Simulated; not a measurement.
# PLiS4Zn, a composed functional: a self-consistent calculation at fixed positions

Program: an electronic-structure code (development build), plane waves with its own PAW datasets. The cell is a slab in vacuum. It was generated, and needn't be a real material.

## Input

Lengths are in Å, energies in eV and positions fractional. Keys for the starting density, mixing and convergence are left out.

```yaml
crystal:
  lattice:
    - [5.835669, 0.0, 0.0]
    - [3.098132, 9.984306, 0.0]
    - [0.0, 0.0, 19.25823138]
  atoms:
    - { symbol: P, position: [0.887976, 0.483179, 0.49903227] }
    - { symbol: Li, position: [0.706255, 0.843532, 0.53068928] }
    - { symbol: S, position: [0.41923, 0.954891, 0.44136971] }
    - { symbol: S, position: [0.172421, 0.321357, 0.49076412] }
    - { symbol: S, position: [0.034912, 0.658087, 0.5267652] }
    - { symbol: S, position: [0.91108, 0.031738, 0.55863029] }
    - { symbol: Zn, position: [0.072096, 0.13153, 0.47000219] }
kpoints:
  mp_grid: { grid: [3, 2, 1], shift: [0.5, 0.0, 0.0] }
magnetization:
  spin_polarized: false
scf:
  occupations: { method: fermi_dirac, width: 0.058 }
  lower_state_search: "off"
hamiltonian:
  pseudopotentials: { kind: paw }
  xc: { exchange: b88, correlation: lyp }
efield:
  axis: 3
  dipole_correction: true
  amplitude: 0.058
basis:
  ecutwfc: 420
```

## Result

- Free energy: -7919.9028 eV per cell, -1131.4147 eV per atom (its zero depends on the PAW datasets)
- Energy extrapolated to zero smearing: -7919.8388 eV per cell
- Valence electrons: 44
- k-points at the start of the run: 4
- Spin: not polarised

Electrons near each atom are the smooth valence density's integral over a sphere (radii in Å: P 1.39, Li 1.40, S 1.32, Zn 1.40). The spheres may overlap, only waves up to 11 Å⁻¹ are summed, and the values aren't ionic charges.

| Atom | Electrons |
|---|---|
| P 1 | 4.45 |
| Li 2 | 2.69 |
| S 3 | 5.02 |
| S 4 | 5.44 |
| S 5 | 5.13 |
| S 6 | 4.99 |
| Zn 7 | 11.26 |

Long-wave Fourier components of the smooth valence density, as its integral over the cell times exp(-iG·r), in electrons:

| h k l | d, Å | Re | Im |
|---|---|---|---|
| 0 0 1 | 19.258 | -42.0 | -1.05 |
| 0 1 0 | 9.984 | 10.2 | -6.40 |
| 0 0 2 | 9.629 | 36.6 | 2.05 |
| 0 1 1 | 8.864 | -11.3 | 4.84 |
| 0 1 -1 | 8.864 | -7.26 | 7.81 |
| 0 1 2 | 6.931 | 10.7 | -3.30 |
| 0 1 -2 | 6.931 | 2.82 | -8.89 |
| 0 0 3 | 6.419 | -29.0 | -2.95 |
| 1 1 0 | 5.628 | -6.97 | -9.25 |
| 1 0 0 | 5.574 | 18.2 | -5.11 |
| 1 1 1 | 5.402 | 2.28 | 10.8 |
| 1 1 -1 | 5.402 | 11.4 | 7.08 |
| 0 1 3 | 5.400 | -9.15 | 1.86 |
| 0 1 -3 | 5.400 | 2.25 | 9.52 |

This state isn't known to be the ground state.
